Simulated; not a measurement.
# S3In2, PBE: a self-consistent calculation at fixed positions

Program: an electronic-structure code (development build), plane waves with its own PAW datasets. The cell is a known structure type with other elements put in, at an estimated volume. It was generated, and needn't be a real material.

## Input

Lengths are in Å, energies in eV and positions fractional. Keys for the starting density, mixing and convergence are left out.

```yaml
crystal:
  lattice:
    - [1.975822, 3.422221, 0.0]
    - [-1.975822, 3.422221, 0.0]
    - [-1.975822, 1.140737, 9.565251]
  atoms:
    - { symbol: S, position: [0.401, 0.198, 0.203] }
    - { symbol: S, position: [0.599, 0.802, 0.797] }
    - { symbol: In, position: [0.222, 0.556, 0.666] }
    - { symbol: In, position: [0.778, 0.444, 0.334] }
    - { symbol: S, position: [0.0, 0.0, 0.0] }
kpoints:
  mp_grid: { grid: [5, 5, 2], shift: [0.0, 0.0, 0.5] }
magnetization:
  spin_polarized: false
scf:
  occupations: { method: fermi_dirac, width: 0.0156 }
  lower_state_search: "off"
hamiltonian:
  pseudopotentials: { kind: paw }
  xc: pbe
basis:
  ecutwfc: 420
```

## Result

- Free energy: -13900.5700 eV per cell, -2780.1140 eV per atom (its zero depends on the PAW datasets)
- Energy extrapolated to zero smearing: -13900.5644 eV per cell
- Valence electrons: 44
- k-points at the start of the run: 15
- Spin: not polarised

Electrons near each atom are the smooth valence density's integral over a sphere (radii in Å: S 1.32, In 1.40). The spheres may overlap, only waves up to 11 Å⁻¹ are summed, and the values aren't ionic charges.

| Atom | Electrons |
|---|---|
| S 1 | 5.17 |
| S 2 | 5.17 |
| In 3 | 11.35 |
| In 4 | 11.35 |
| S 5 | 4.87 |

Long-wave Fourier components of the smooth valence density, as the integral over the cell of the density times exp(-iG·r), in electrons:

| h k l | d, Å | Re | Im |
|---|---|---|---|
| 0 0 1 | 9.565 | -3.41 | 0.00 |
| 0 0 2 | 4.783 | -12.7 | 0.00 |
| 0 1 1 | 3.398 | 0.85 | 0.00 |
| 1 1 0 | 3.398 | 0.86 | 0.00 |
| 1 0 0 | 3.398 | 0.86 | 0.00 |
| 0 1 0 | 3.329 | -10.3 | 0.00 |
| 1 1 1 | 3.329 | -10.3 | 0.00 |
| 1 0 -1 | 3.329 | -10.3 | 0.00 |
| 0 0 3 | 3.188 | 14.4 | 0.00 |
| 0 1 2 | 3.089 | 10.1 | 0.00 |
| 1 1 -1 | 3.089 | 10.1 | 0.00 |
| 1 0 1 | 3.089 | 10.1 | 0.00 |
| 0 1 -1 | 2.939 | 18.8 | 0.00 |
| 1 0 -2 | 2.939 | 18.8 | 0.00 |

This state isn't known to be the ground state.
